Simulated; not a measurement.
# BeAu, r2SCAN: a self-consistent calculation at fixed positions

Program: an electronic-structure code (development build), plane waves with its own PAW datasets. The cell is a known structure type with other elements put in, at an estimated volume. It was generated, and needn't be a real material.

## Input

Lengths are in Å, energies in eV and positions fractional. Keys for the starting density, mixing and convergence are left out.

```yaml
crystal:
  lattice:
    - [3.005696, 0.0, 0.0]
    - [0.0, 3.005696, 0.0]
    - [0.0, 0.0, 3.005696]
  atoms:
    - { symbol: Be, position: [0.0, 0.0, 0.0] }
    - { symbol: Au, position: [0.5, 0.5, 0.5] }
kpoints:
  mp_grid: { grid: [6, 6, 6], shift: [0.5, 0.5, 0.5] }
magnetization:
  spin_polarized: false
scf:
  occupations: { method: fermi_dirac }
  lower_state_search: "off"
hamiltonian:
  pseudopotentials: { kind: paw }
  xc: r2scan
basis:
  ecutwfc: 500
```

## Result

- Free energy: -13257.0330 eV per cell, -6628.5165 eV per atom (its zero depends on the PAW datasets)
- Energy extrapolated to zero smearing: -13257.0251 eV per cell
- Valence electrons: 21
- k-points at the start of the run: 10
- Spin: not polarised

Electrons near each atom are the smooth valence density's integral over a sphere (radii in Å: Be 1.31, Au 1.40). The spheres may overlap, only waves up to 11 Å⁻¹ are summed, and the values aren't ionic charges.

| Atom | Electrons |
|---|---|
| Be 1 | 1.75 |
| Au 2 | 17.97 |

Long-wave Fourier components of the smooth valence density, as the integral over the cell of the density times exp(-iG·r), in electrons:

| h k l | d, Å | Re | Im |
|---|---|---|---|
| 0 0 1 | 3.006 | -11.2 | 0.00 |
| 0 1 0 | 3.006 | -11.2 | 0.00 |
| 1 0 0 | 3.006 | -11.2 | 0.00 |
| 0 1 1 | 2.125 | 7.79 | 0.00 |
| 0 1 -1 | 2.125 | 7.79 | 0.00 |
| 1 0 1 | 2.125 | 7.79 | 0.00 |
| 1 0 -1 | 2.125 | 7.79 | 0.00 |
| 1 1 0 | 2.125 | 7.79 | 0.00 |
| 1 -1 0 | 2.125 | 7.79 | 0.00 |
| 1 1 1 | 1.735 | -5.44 | 0.00 |
| 1 1 -1 | 1.735 | -5.44 | 0.00 |
| 1 -1 1 | 1.735 | -5.44 | 0.00 |
| 1 -1 -1 | 1.735 | -5.44 | 0.00 |
| 0 0 2 | 1.503 | 3.74 | 0.00 |

This state isn't known to be the ground state.
